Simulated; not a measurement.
# SbU, r2SCAN +U with spin-orbit coupling: a self-consistent calculation at fixed positions

Program: an electronic-structure code (development build), plane waves with its own PAW datasets. The cell is a known structure type with other elements put in, at an estimated volume. It was generated, and needn't be a real material.

## Input

Lengths are in Å, energies in eV and positions fractional. Keys for the starting density, mixing and convergence are left out.

```yaml
crystal:
  lattice:
    - [3.987381, 0.0, 0.0]
    - [0.0, 3.987381, 0.0]
    - [0.0, 0.0, 3.987381]
  atoms:
    - { symbol: Sb, position: [0.0, 0.0, 0.0] }
    - { symbol: U, position: [0.5, 0.5, 0.5] }
kpoints:
  mp_grid: { grid: [5, 5, 5], shift: [0.0, 0.0, 0.0] }
magnetization:
  noncollinear: true
  spin_orbit: true
scf:
  occupations: { method: fermi_dirac }
hamiltonian:
  pseudopotentials: { kind: paw_fr }
  xc: r2scan
  hubbard:
    projectors: all-electron-ortho-atomic
    sites: [{ species: U, l: f, u_eff: 2.0 }]
basis:
  ecutwfc: 500
```

## Result

- Free energy: -20556.3970 eV per cell, -10278.1985 eV per atom (its zero depends on the PAW datasets)
- Energy extrapolated to zero smearing: -20556.3403 eV per cell
- Valence electrons: 29
- k-points at the start of the run: 63 (the crystal's symmetry wasn't imposed)
- Spin: spinor wavefunctions, with every site's spin moment under 0.01 μB

Electrons near each atom are the smooth valence density's integral over a sphere (radii in Å: Sb 1.40, U 1.40). The spheres may overlap, only waves up to 11 Å⁻¹ are summed, and the values aren't ionic charges.

| Atom | Electrons |
|---|---|
| Sb 1 | 13.14 |
| U 2 | 10.65 |

Eigenvalues of the Hubbard occupation matrices (spin and orbital together):

- U 2 5f: 0.01 0.01 0.01 0.01 0.02 0.02 0.03 0.03 0.08 0.08 0.20 0.20 0.96 0.96

Long-wave Fourier components of the smooth valence density, as the integral over the cell of the density times exp(-iG·r), in electrons:

| h k l | d, Å | Re | Im |
|---|---|---|---|
| 0 0 1 | 3.987 | 3.07 | 0.00 |
| 0 1 0 | 3.987 | 3.08 | 0.00 |
| 1 0 0 | 3.987 | 3.07 | 0.00 |
| 0 1 1 | 2.820 | 13.3 | 0.00 |
| 0 1 -1 | 2.820 | 13.3 | 0.00 |
| 1 0 1 | 2.820 | 13.3 | 0.00 |
| 1 0 -1 | 2.820 | 13.3 | 0.00 |
| 1 1 0 | 2.820 | 13.3 | 0.00 |
| 1 -1 0 | 2.820 | 13.3 | 0.00 |
| 1 1 1 | 2.302 | 3.59 | 0.00 |
| 1 1 -1 | 2.302 | 3.65 | 0.00 |
| 1 -1 1 | 2.302 | 3.59 | 0.00 |
| 1 -1 -1 | 2.302 | 3.65 | 0.00 |
| 0 0 2 | 1.994 | 7.92 | 0.00 |

A later search on this cell and these settings reached a lower state, so the state above isn't the ground state. An open f shell has many self-consistent states, and a run often ends in a higher one.
